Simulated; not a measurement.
# O4S4Be4, a composed functional: a self-consistent calculation at fixed positions

Program: an electronic-structure code (development build), plane waves with its own PAW datasets. The cell is a known structure type with other elements put in, at an estimated volume. It was generated, and needn't be a real material.

## Input

Lengths are in Å, energies in eV and positions fractional. Keys for the starting density, mixing and convergence are left out.

```yaml
crystal:
  lattice:
    - [5.238299, 0.0, 0.0]
    - [0.0, 5.3047, 0.0]
    - [-0.972068, 0.0, 5.386331]
  atoms:
    - { symbol: O, position: [0.0636, 0.3244, 0.3476] }
    - { symbol: O, position: [0.9364, 0.8244, 0.1524] }
    - { symbol: O, position: [0.9364, 0.6756, 0.6524] }
    - { symbol: O, position: [0.0636, 0.1756, 0.8476] }
    - { symbol: S, position: [0.4402, 0.7546, 0.4782] }
    - { symbol: S, position: [0.5598, 0.2546, 0.0218] }
    - { symbol: S, position: [0.5598, 0.2454, 0.5218] }
    - { symbol: S, position: [0.4402, 0.7454, 0.9782] }
    - { symbol: Be, position: [0.2911, 0.0472, 0.2151] }
    - { symbol: Be, position: [0.7089, 0.5472, 0.2849] }
    - { symbol: Be, position: [0.7089, 0.9528, 0.7849] }
    - { symbol: Be, position: [0.2911, 0.4528, 0.7151] }
kpoints:
  mp_grid: { grid: [4, 4, 4], shift: [0.5, 0.5, 0.5] }
magnetization:
  spin_polarized: false
scf:
  occupations: { method: gaussian, width: 0.0178 }
  lower_state_search: "off"
hamiltonian:
  pseudopotentials: { kind: paw }
  xc: { exchange: { rpbe: 0.28, b88: 0.72 }, correlation: lyp }
basis:
  ecutwfc: 420
```

## Result

- Free energy: -6265.0925 eV per cell, -522.0910 eV per atom (its zero depends on the PAW datasets)
- Energy extrapolated to zero smearing: -6265.0908 eV per cell
- Valence electrons: 56
- k-points at the start of the run: 16
- Spin: not polarised

Electrons near each atom are the smooth valence density's integral over a sphere (radii in Å: O 0.95, S 1.32, Be 1.31). The spheres may overlap, only waves up to 11 Å⁻¹ are summed, and the values aren't ionic charges.

| Atom | Electrons |
|---|---|
| O 1 | 5.35 |
| O 2 | 5.35 |
| O 3 | 5.35 |
| O 4 | 5.35 |
| S 5 | 5.34 |
| S 6 | 5.34 |
| S 7 | 5.34 |
| S 8 | 5.34 |
| Be 9 | 2.01 |
| Be 10 | 2.01 |
| Be 11 | 2.01 |
| Be 12 | 2.01 |

Long-wave Fourier components of the smooth valence density, as its integral over the cell times exp(-iG·r), in electrons:

| h k l | d, Å | Re | Im |
|---|---|---|---|
| 1 0 0 | 5.155 | 2.52 | 0.00 |
| 0 1 1 | 3.780 | 5.34 | 0.00 |
| 0 1 -1 | 3.780 | 5.34 | 0.00 |
| 1 1 0 | 3.697 | -2.74 | 0.00 |
| 1 -1 0 | 3.697 | 2.74 | 0.00 |
| 1 1 -1 | 3.247 | 3.96 | 0.00 |
| 1 -1 -1 | 3.247 | 3.96 | 0.00 |
| 1 1 1 | 2.882 | 5.13 | 0.00 |
| 1 -1 1 | 2.882 | 5.13 | 0.00 |
| 0 0 2 | 2.693 | 1.52 | 0.00 |
| 0 2 0 | 2.652 | -16.7 | 0.00 |
| 1 0 -2 | 2.583 | -17.5 | 0.00 |
| 2 0 0 | 2.578 | 15.9 | 0.00 |
| 0 1 2 | 2.401 | 10.4 | 0.00 |

This state isn't known to be the ground state.
